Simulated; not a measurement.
# Cu3TmB2, a composed functional: a self-consistent calculation at fixed positions

Program: an electronic-structure code (development build), plane waves with its own PAW datasets. The cell is a known structure type with other elements put in, then strained and with its atoms displaced. It was generated, and needn't be a real material.

## Input

Lengths are in Å, energies in eV and positions fractional. Keys for the starting density, mixing and convergence are left out.

```yaml
crystal:
  lattice:
    - [2.781507, 4.774518, 0.009909]
    - [-2.762663, 4.763638, 0.027319]
    - [-0.009602, 0.011855, 3.079193]
  atoms:
    - { symbol: Cu, position: [0.500462, 0.483757, 0.520382] }
    - { symbol: Cu, position: [0.490476, 0.018251, 0.517069] }
    - { symbol: Cu, position: [0.005985, 0.501495, 0.506913] }
    - { symbol: Tm, position: [0.985425, 0.987437, 0.959307] }
    - { symbol: B, position: [0.313879, 0.352653, 0.033921] }
    - { symbol: B, position: [0.690057, 0.681073, 0.045879] }
kpoints:
  mp_grid: { grid: [4, 4, 6], shift: [0.0, 0.5, 0.5] }
magnetization:
  spin_polarized: false
scf:
  occupations: { method: cold, width: 0.0432 }
  lower_state_search: standard
hamiltonian:
  pseudopotentials: { kind: paw }
  xc: { exchange: r2scan, correlation: pbe }
basis:
  ecutwfc: 500
```

## Result

- Free energy: -33123.0902 eV per cell, -5520.5150 eV per atom (its zero depends on the PAW datasets)
- Valence electrons: 86
- Spin: not polarised

Electrons near each atom are the smooth valence density's integral over a sphere (radii in Å: Cu 1.40, Tm 1.40, B 1.15). The spheres may overlap, only waves up to 11 Å⁻¹ are summed, and the values aren't ionic charges.

| Atom | Electrons |
|---|---|
| Cu 1 | 18.71 |
| Cu 2 | 18.79 |
| Cu 3 | 18.94 |
| Tm 4 | 20.90 |
| B 5 | 2.71 |
| B 6 | 2.60 |

Long-wave Fourier components of the smooth valence density, as its integral over the cell times exp(-iG·r), in electrons:

| h k l | d, Å | Re | Im |
|---|---|---|---|
| 1 0 0 | 4.801 | 0.60 | 0.20 |
| 0 1 0 | 4.785 | 0.00 | -1.74 |
| 1 1 0 | 4.769 | -0.61 | 7.01 |
| 0 0 1 | 3.079 | -25.7 | 7.38 |
| 1 -1 0 | 2.772 | 3.38 | -3.09 |
| 2 1 0 | 2.763 | 2.73 | 3.49 |
| 1 2 0 | 2.753 | 3.09 | 1.94 |
| 0 1 1 | 2.600 | 26.6 | 7.03 |
| 1 1 1 | 2.596 | 25.3 | 3.44 |
| 1 0 -1 | 2.594 | 26.7 | 1.29 |
| 1 0 1 | 2.590 | 26.3 | 3.75 |
| 0 1 -1 | 2.578 | 26.2 | 0.94 |
| 1 1 -1 | 2.578 | 27.0 | -3.76 |
| 2 0 0 | 2.401 | 50.8 | 3.03 |

This state isn't known to be the ground state.
